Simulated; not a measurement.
# SnTaNi, PBE: a self-consistent calculation at fixed positions

Program: an electronic-structure code (development build), plane waves with its own PAW datasets. The cell is a known structure type with other elements put in, then strained and with its atoms displaced. It was generated, and needn't be a real material.

## Input

Lengths are in Å, energies in eV and positions fractional. Keys for the starting density, mixing and convergence are left out.

```yaml
crystal:
  lattice:
    - [0.01909, 2.929727, 2.830348]
    - [3.06962, -0.041526, 2.890964]
    - [3.140074, 3.060797, -0.111979]
  atoms:
    - { symbol: Sn, position: [0.032048, 0.967418, 0.018307] }
    - { symbol: Ta, position: [0.530371, 0.490441, 0.434586] }
    - { symbol: Ni, position: [0.292991, 0.19041, 0.226627] }
kpoints:
  mp_grid: { grid: [5, 5, 5], shift: [0.5, 0.0, 0.0] }
magnetization:
  spin_polarized: false
scf:
  occupations: { method: fermi_dirac }
  lower_state_search: "off"
hamiltonian:
  pseudopotentials: { kind: paw }
  xc: pbe
basis:
  ecutwfc: 420
```

## Result

- Free energy: -21795.7828 eV per cell, -7265.2609 eV per atom (its zero depends on the PAW datasets)
- Energy extrapolated to zero smearing: -21795.7427 eV per cell
- Valence electrons: 45
- k-points at the start of the run: 63
- Spin: not polarised

Electrons near each atom are the smooth valence density's integral over a sphere (radii in Å: Sn 1.40, Ta 1.40, Ni 1.38). The spheres may overlap, only waves up to 11 Å⁻¹ are summed, and the values aren't ionic charges.

| Atom | Electrons |
|---|---|
| Sn 1 | 12.62 |
| Ta 2 | 11.16 |
| Ni 3 | 18.22 |

Long-wave Fourier components of the smooth valence density, as its integral over the cell times exp(-iG·r), in electrons:

| h k l | d, Å | Re | Im |
|---|---|---|---|
| 0 0 1 | 3.593 | 4.28 | -18.8 |
| 0 1 0 | 3.486 | 6.72 | -12.1 |
| 1 1 1 | 3.414 | -1.78 | 10.9 |
| 1 0 0 | 3.388 | -2.31 | -14.3 |
| 0 1 1 | 3.094 | 2.33 | -3.08 |
| 1 0 1 | 3.011 | 0.55 | 0.61 |
| 1 1 0 | 2.913 | 0.76 | -2.22 |
| 1 1 2 | 2.189 | 19.2 | 5.66 |
| 0 1 -1 | 2.157 | 20.0 | 2.95 |
| 1 0 -1 | 2.138 | 19.0 | -7.18 |
| 1 -1 0 | 2.128 | 17.7 | -9.78 |
| 1 2 1 | 2.104 | 17.9 | 8.15 |
| 2 1 1 | 2.036 | 19.1 | -1.51 |
| 0 1 2 | 1.885 | -3.26 | 5.17 |

This state isn't known to be the ground state.
